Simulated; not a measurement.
# Br4Cu4Se4Hg4, a composed functional +U: a self-consistent calculation at fixed positions

Program: an electronic-structure code (development build), plane waves with its own PAW datasets. The cell is a slab in vacuum. It was generated, and needn't be a real material.

## Input

Lengths are in Å, energies in eV and positions fractional. Keys for the starting density, mixing and convergence are left out.

```yaml
crystal:
  lattice:
    - [10.255489, 0.0, 0.0]
    - [-0.101593, 4.290543, 0.0]
    - [0.0, 0.0, 24.24716021]
  atoms:
    - { symbol: Br, position: [0.253121, 0.004666, 0.35055652] }
    - { symbol: Br, position: [0.754544, 0.981034, 0.38187576] }
    - { symbol: Cu, position: [0.080353, 0.97042, 0.64452191] }
    - { symbol: Cu, position: [0.407416, 0.976668, 0.64285506] }
    - { symbol: Cu, position: [0.593901, 0.995417, 0.47576509] }
    - { symbol: Cu, position: [0.899811, 0.019769, 0.47210729] }
    - { symbol: Br, position: [0.245024, 0.985137, 0.56473203] }
    - { symbol: Br, position: [0.738631, 0.970509, 0.54973768] }
    - { symbol: Se, position: [0.994423, 0.478605, 0.46807981] }
    - { symbol: Se, position: [0.485476, 0.486092, 0.46965954] }
    - { symbol: Se, position: [0.499795, 0.490685, 0.64944349] }
    - { symbol: Se, position: [0.99114, 0.494855, 0.64389898] }
    - { symbol: Hg, position: [0.248968, 0.481513, 0.47696779] }
    - { symbol: Hg, position: [0.737191, 0.478865, 0.64060599] }
    - { symbol: Hg, position: [0.996894, 0.482271, 0.36355504] }
    - { symbol: Hg, position: [0.492904, 0.512152, 0.36486767] }
kpoints:
  mp_grid: { grid: [2, 4, 1], shift: [0.0, 0.0, 0.0] }
magnetization:
  spin_polarized: false
scf:
  occupations: { method: fermi_dirac }
  lower_state_search: "off"
hamiltonian:
  pseudopotentials: { kind: paw }
  xc: { exchange: r2scan, correlation: pbesol }
  hubbard:
    projectors: all-electron-ortho-atomic
    sites: [{ species: Cu, l: d, u_eff: 4.44 }]
efield:
  axis: 3
  dipole_correction: true
basis:
  ecutwfc: 500
```

## Result

- Free energy: -115044.0442 eV per cell, -7190.2528 eV per atom (its zero depends on the PAW datasets)
- Energy extrapolated to zero smearing: -115043.9228 eV per cell
- Valence electrons: 248
- k-points at the start of the run: 6
- Spin: not polarised

Electrons near each atom are the smooth valence density's integral over a sphere (radii in Å: Br 1.40, Cu 1.40, Se 1.40, Hg 1.40). The spheres may overlap, only waves up to 11 Å⁻¹ are summed, and the values aren't ionic charges.

| Atom | Electrons |
|---|---|
| Br 1 | 5.99 |
| Br 2 | 6.06 |
| Cu 3 | 18.48 |
| Cu 4 | 18.43 |
| Cu 5 | 18.53 |
| Cu 6 | 18.62 |
| Br 7 | 6.15 |
| Br 8 | 6.19 |
| Se 9 | 15.20 |
| Se 10 | 15.18 |
| Se 11 | 15.14 |
| Se 12 | 15.10 |
| Hg 13 | 18.56 |
| Hg 14 | 18.55 |
| Hg 15 | 18.43 |
| Hg 16 | 18.42 |

Eigenvalues of the Hubbard occupation matrices (for one spin):

- Cu 3 3d: 0.97 0.98 0.98 0.99 1.00
- Cu 4 3d: 0.97 0.98 0.99 0.99 1.00
- Cu 5 3d: 0.98 0.99 0.99 0.99 0.99
- Cu 6 3d: 0.98 0.98 0.99 0.99 1.00

Long-wave Fourier components of the smooth valence density, as the integral over the cell of the density times exp(-iG·r), in electrons:

| h k l | d, Å | Re | Im |
|---|---|---|---|
| 0 0 1 | 24.247 | -192 | 19.9 |
| 0 0 2 | 12.124 | 65.1 | -13.3 |
| 1 0 0 | 10.253 | -1.25 | 1.44 |
| 1 0 1 | 9.443 | 0.39 | -4.26 |
| 1 0 -1 | 9.443 | 1.30 | -1.27 |
| 0 0 3 | 8.082 | 38.3 | -22.9 |
| 1 0 2 | 7.829 | -1.38 | 6.64 |
| 1 0 -2 | 7.829 | 0.96 | 3.51 |
| 1 0 3 | 6.347 | 4.42 | -5.69 |
| 1 0 -3 | 6.347 | -3.71 | -4.83 |
| 0 0 4 | 6.062 | -51.8 | 65.9 |
| 1 0 4 | 5.218 | -6.90 | 1.86 |
| 1 0 -4 | 5.218 | 3.91 | 2.47 |
| 2 0 0 | 5.126 | 62.0 | 5.43 |

This state isn't known to be the ground state.
